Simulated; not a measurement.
# Sr2F2Zn2As2, r2SCAN: a self-consistent calculation at fixed positions

Program: an electronic-structure code (development build), plane waves with its own PAW datasets. The cell is a known structure type with other elements put in, at an estimated volume. It was generated, and needn't be a real material.

## Input

Lengths are in Å, energies in eV and positions fractional. Keys for the starting density, mixing and convergence are left out.

```yaml
crystal:
  lattice:
    - [4.116449, 0.0, 0.0]
    - [0.0, 4.116449, 0.0]
    - [0.0, 0.0, 9.201174]
  atoms:
    - { symbol: Sr, position: [0.25, 0.25, 0.3424] }
    - { symbol: Sr, position: [0.75, 0.75, 0.6576] }
    - { symbol: F, position: [0.25, 0.75, 0.5] }
    - { symbol: F, position: [0.75, 0.25, 0.5] }
    - { symbol: Zn, position: [0.25, 0.75, 0.0] }
    - { symbol: Zn, position: [0.75, 0.25, 0.0] }
    - { symbol: As, position: [0.75, 0.75, 0.1642] }
    - { symbol: As, position: [0.25, 0.25, 0.8358] }
kpoints:
  mp_grid: { grid: [5, 5, 2], shift: [0.0, 0.0, 0.0] }
magnetization:
  spin_polarized: false
scf:
  occupations: { method: fermi_dirac }
  lower_state_search: "off"
hamiltonian:
  pseudopotentials: { kind: paw }
  xc: r2scan
basis:
  ecutwfc: 500
```

## Result

- Free energy: -25121.3211 eV per cell, -3140.1651 eV per atom (its zero depends on the PAW datasets)
- Energy extrapolated to zero smearing: -25121.3206 eV per cell
- Valence electrons: 88
- k-points at the start of the run: 12
- Spin: not polarised

Electrons near each atom are the smooth valence density's integral over a sphere (radii in Å: Sr 1.40, F 0.96, Zn 1.40, As 1.40). The spheres may overlap, only waves up to 11 Å⁻¹ are summed, and the values aren't ionic charges.

| Atom | Electrons |
|---|---|
| Sr 1 | 7.98 |
| Sr 2 | 7.98 |
| F 3 | 6.74 |
| F 4 | 6.74 |
| Zn 5 | 11.31 |
| Zn 6 | 11.31 |
| As 7 | 14.29 |
| As 8 | 14.29 |

Long-wave Fourier components of the smooth valence density, as its integral over the cell times exp(-iG·r), in electrons:

| h k l | d, Å | Re | Im |
|---|---|---|---|
| 0 0 1 | 9.201 | 14.1 | 0.00 |
| 0 0 2 | 4.601 | 15.7 | 0.00 |
| 0 1 1 | 3.757 | 10.2 | 0.00 |
| 0 1 -1 | 3.757 | -10.2 | 0.00 |
| 1 0 1 | 3.757 | 10.2 | 0.00 |
| 1 0 -1 | 3.757 | -10.2 | 0.00 |
| 0 1 2 | 3.068 | 26.8 | 0.00 |
| 0 1 -2 | 3.068 | -26.8 | 0.00 |
| 1 0 2 | 3.068 | 26.8 | 0.00 |
| 1 0 -2 | 3.068 | -26.8 | 0.00 |
| 0 0 3 | 3.067 | -5.32 | 0.00 |
| 1 1 0 | 2.911 | -1.23 | 0.00 |
| 1 -1 0 | 2.911 | 1.23 | 0.00 |
| 1 1 1 | 2.775 | 0.34 | 0.00 |

This state isn't known to be the ground state.
